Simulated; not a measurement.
# InNaLu2, HSE06: a self-consistent calculation at fixed positions

Program: an electronic-structure code (development build), plane waves with its own PAW datasets. The cell is a known structure type with other elements put in, at an estimated volume. It was generated, and needn't be a real material.

## Input

Lengths are in Å, energies in eV and positions fractional. Keys for the starting density, mixing and convergence are left out.

```yaml
crystal:
  lattice:
    - [1.937954, 3.35663, 0.0]
    - [-1.937954, 3.35663, 0.0]
    - [0.0, -2.237753, 6.757104]
  atoms:
    - { symbol: In, position: [0.0, 0.0, 0.0] }
    - { symbol: Na, position: [0.5, 0.5, 0.5] }
    - { symbol: Lu, position: [0.26, 0.26, 0.78] }
    - { symbol: Lu, position: [0.74, 0.74, 0.22] }
kpoints:
  mp_grid: { grid: [3, 3, 2], shift: [0, 0, 0] }
magnetization:
  spin_polarized: false
scf:
  occupations: { method: fermi_dirac }
hamiltonian:
  pseudopotentials: { kind: paw }
  xc: hse06
basis:
  ecutwfc: 420
```

## Result

The hybrid ran on the mesh above. Its free energy and density were then corrected to a 5×5×3 mesh, by adding the change that a PBE run showed between the two meshes.

- Free energy: -36548.8576 eV per cell, -9137.2144 eV per atom (its zero depends on the PAW datasets)
- Valence electrons: 72
- k-points at the start of the run: 8
- Spin: not polarised

Electrons near each atom are the smooth valence density's integral over a sphere (radii in Å: In 1.40, Na 1.40, Lu 1.40). The spheres may overlap, only waves up to 11 Å⁻¹ are summed, and the values aren't ionic charges.

| Atom | Electrons |
|---|---|
| In 1 | 12.12 |
| Na 2 | 8.60 |
| Lu 3 | 23.04 |
| Lu 4 | 23.04 |

Long-wave Fourier components of the smooth valence density, as its integral over the cell times exp(-iG·r), in electrons:

| h k l | d, Å | Re | Im |
|---|---|---|---|
| 0 0 1 | 6.757 | 11.8 | 0.00 |
| 0 0 2 | 3.379 | -18.6 | 0.00 |
| 1 0 0 | 3.312 | -0.89 | 0.00 |
| 0 1 0 | 3.312 | -0.89 | 0.00 |
| 1 1 -1 | 3.312 | -0.89 | 0.00 |
| 1 0 -1 | 3.186 | -20.4 | 0.00 |
| 1 1 0 | 3.186 | -20.4 | 0.00 |
| 0 1 -1 | 3.186 | -20.4 | 0.00 |
| 1 0 1 | 2.799 | 45.2 | 0.00 |
| 0 1 1 | 2.799 | 45.2 | 0.00 |
| 1 1 -2 | 2.799 | 45.2 | 0.00 |
| 0 1 -2 | 2.586 | -9.43 | 0.00 |
| 1 0 -2 | 2.586 | -9.43 | 0.00 |
| 1 1 1 | 2.586 | -9.42 | 0.00 |

This state isn't known to be the ground state.
